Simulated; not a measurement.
# P6PbSb2, a composed functional: a self-consistent calculation at fixed positions

Program: an electronic-structure code (development build), plane waves with its own PAW datasets. The cell is a known structure type with other elements put in, at an estimated volume. It was generated, and needn't be a real material.

## Input

Lengths are in Å, energies in eV and positions fractional. Keys for the starting density, mixing and convergence are left out.

```yaml
crystal:
  lattice:
    - [3.054683, 5.290861, 0.0]
    - [-3.054683, 5.290861, 0.0]
    - [0.0, 0.0, 6.199959]
  atoms:
    - { symbol: P, position: [0.37952, 0.62048, 0.29531] }
    - { symbol: P, position: [0.0, 0.37952, 0.29531] }
    - { symbol: P, position: [0.62048, 0.0, 0.29531] }
    - { symbol: P, position: [0.0, 0.62048, 0.70469] }
    - { symbol: P, position: [0.62048, 0.37952, 0.70469] }
    - { symbol: P, position: [0.37952, 0.0, 0.70469] }
    - { symbol: Pb, position: [0.0, 0.0, 0.0] }
    - { symbol: Sb, position: [0.3333, 0.3334, 0.5] }
    - { symbol: Sb, position: [0.6667, 0.6666, 0.5] }
kpoints:
  mp_grid: { grid: [2, 2, 2], shift: [0, 0, 0] }
magnetization:
  spin_polarized: false
scf:
  occupations: { method: fermi_dirac }
hamiltonian:
  pseudopotentials: { kind: paw }
  xc:
    exchange: pbe
    correlation: pbe
    exx: [{ coeff: 0.353, omega: 0.798 }, { coeff: 0.111 }]
basis:
  ecutwfc: 420
```

## Result

The hybrid ran on the mesh above. Its free energy and density were then corrected to a 4×4×3 mesh, by adding the change that a PBE run showed between the two meshes.

- Free energy: -29412.9701 eV per cell, -3268.1078 eV per atom (its zero depends on the PAW datasets)
- Valence electrons: 74
- k-points at the start of the run: 6
- Spin: not polarised

Electrons near each atom are the smooth valence density's integral over a sphere (radii in Å: P 1.39, Pb 1.40, Sb 1.40). The spheres may overlap, only waves up to 11 Å⁻¹ are summed, and the values aren't ionic charges.

| Atom | Electrons |
|---|---|
| P 1 | 4.70 |
| P 2 | 4.70 |
| P 3 | 4.70 |
| P 4 | 4.70 |
| P 5 | 4.70 |
| P 6 | 4.70 |
| Pb 7 | 11.88 |
| Sb 8 | 14.12 |
| Sb 9 | 14.12 |

Long-wave Fourier components of the smooth valence density, as its integral over the cell times exp(-iG·r), in electrons:

| h k l | d, Å | Re | Im |
|---|---|---|---|
| 0 0 1 | 6.200 | -20.6 | 0.00 |
| 0 1 0 | 5.291 | -4.42 | 0.00 |
| 1 0 0 | 5.291 | -4.40 | 0.00 |
| 1 1 0 | 5.291 | -4.40 | 0.00 |
| 0 1 1 | 4.025 | 20.9 | 0.00 |
| 0 1 -1 | 4.025 | 20.9 | 0.00 |
| 1 0 1 | 4.025 | 20.9 | 0.00 |
| 1 0 -1 | 4.025 | 20.9 | 0.00 |
| 1 1 1 | 4.025 | 20.9 | 0.00 |
| 1 1 -1 | 4.025 | 20.9 | 0.00 |
| 0 0 2 | 3.100 | 16.6 | 0.00 |
| 1 2 0 | 3.055 | 20.4 | 0.00 |
| 1 -1 0 | 3.055 | 20.4 | 0.00 |
| 2 1 0 | 3.055 | 20.4 | 0.00 |

This state isn't known to be the ground state.
